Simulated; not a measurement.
# Hg8I4O4, a composed functional: a self-consistent calculation at fixed positions

Program: an electronic-structure code (development build), plane waves with its own PAW datasets. The cell is strained, with displaced atoms. It was generated, and needn't be a real material.

## Input

Lengths are in Å, energies in eV and positions fractional. Keys for the starting density, mixing and convergence are left out.

```yaml
crystal:
  lattice:
    - [0.102696, 6.896131, -0.103082]
    - [8.610371, -3.318588, -0.174283]
    - [1.495566, 0.116762, -6.553439]
  atoms:
    - { symbol: Hg, position: [0.75387, 0.852833, 0.793294] }
    - { symbol: Hg, position: [0.92798, 0.137262, 0.728197] }
    - { symbol: Hg, position: [0.243951, 0.148148, 0.226064] }
    - { symbol: Hg, position: [0.101751, 0.870849, 0.249338] }
    - { symbol: Hg, position: [0.339888, 0.49295, 0.773659] }
    - { symbol: Hg, position: [0.868646, 0.506649, 0.698461] }
    - { symbol: Hg, position: [0.66534, 0.498864, 0.212746] }
    - { symbol: Hg, position: [0.148495, 0.477704, 0.301345] }
    - { symbol: I, position: [0.461218, 0.240291, 0.67956] }
    - { symbol: I, position: [0.228424, 0.753166, 0.810347] }
    - { symbol: I, position: [0.517577, 0.740006, 0.327599] }
    - { symbol: I, position: [0.788404, 0.243606, 0.178167] }
    - { symbol: O, position: [0.644338, 0.593463, 0.860301] }
    - { symbol: O, position: [0.045668, 0.407255, 0.627945] }
    - { symbol: O, position: [0.334446, 0.399659, 0.151034] }
    - { symbol: O, position: [0.943034, 0.591971, 0.347406] }
kpoints:
  mp_grid: { grid: [3, 2, 3], shift: [0.0, 0.5, 0.0] }
magnetization:
  spin_polarized: false
scf:
  occupations: { method: fermi_dirac }
  lower_state_search: "off"
hamiltonian:
  pseudopotentials: { kind: paw }
  xc: { exchange: { b88: 0.81, slater: 0.19 }, correlation: pbe }
basis:
  ecutwfc: 420
```

## Result

- Free energy: -142400.7518 eV per cell, -8900.0470 eV per atom (its zero depends on the PAW datasets)
- Energy extrapolated to zero smearing: -142400.7508 eV per cell
- Valence electrons: 252
- k-points at the start of the run: 9
- Spin: not polarised

Electrons near each atom are the smooth valence density's integral over a sphere (radii in Å: Hg 1.40, I 1.40, O 0.95). The spheres may overlap, only waves up to 11 Å⁻¹ are summed, and the values aren't ionic charges.

| Atom | Electrons |
|---|---|
| Hg 1 | 18.64 |
| Hg 2 | 18.62 |
| Hg 3 | 18.71 |
| Hg 4 | 18.62 |
| Hg 5 | 18.61 |
| Hg 6 | 18.88 |
| Hg 7 | 18.62 |
| Hg 8 | 18.87 |
| I 9 | 15.08 |
| I 10 | 15.10 |
| I 11 | 15.10 |
| I 12 | 15.11 |
| O 13 | 5.54 |
| O 14 | 5.72 |
| O 15 | 5.62 |
| O 16 | 5.59 |

Long-wave Fourier components of the smooth valence density, as the integral over the cell of the density times exp(-iG·r), in electrons:

| h k l | d, Å | Re | Im |
|---|---|---|---|
| 0 1 0 | 8.393 | -45.3 | -3.68 |
| 0 0 1 | 6.510 | -1.04 | -0.46 |
| 1 0 0 | 6.426 | 16.0 | -6.02 |
| 1 -1 0 | 6.326 | 14.5 | 3.17 |
| 0 1 1 | 5.899 | 3.16 | 3.35 |
| 1 0 1 | 4.879 | -28.6 | 3.90 |
| 1 -1 -1 | 4.697 | 37.3 | -2.55 |
| 0 1 -1 | 4.620 | 11.8 | 2.02 |
| 1 -1 1 | 4.393 | -13.8 | -2.91 |
| 1 1 0 | 4.392 | 10.1 | -5.50 |
| 1 0 -1 | 4.319 | 12.7 | 3.80 |
| 1 -2 0 | 4.298 | 18.6 | -1.13 |
| 0 2 0 | 4.196 | 6.39 | 1.24 |
| 1 1 1 | 4.063 | -9.78 | -1.05 |

This state isn't known to be the ground state.
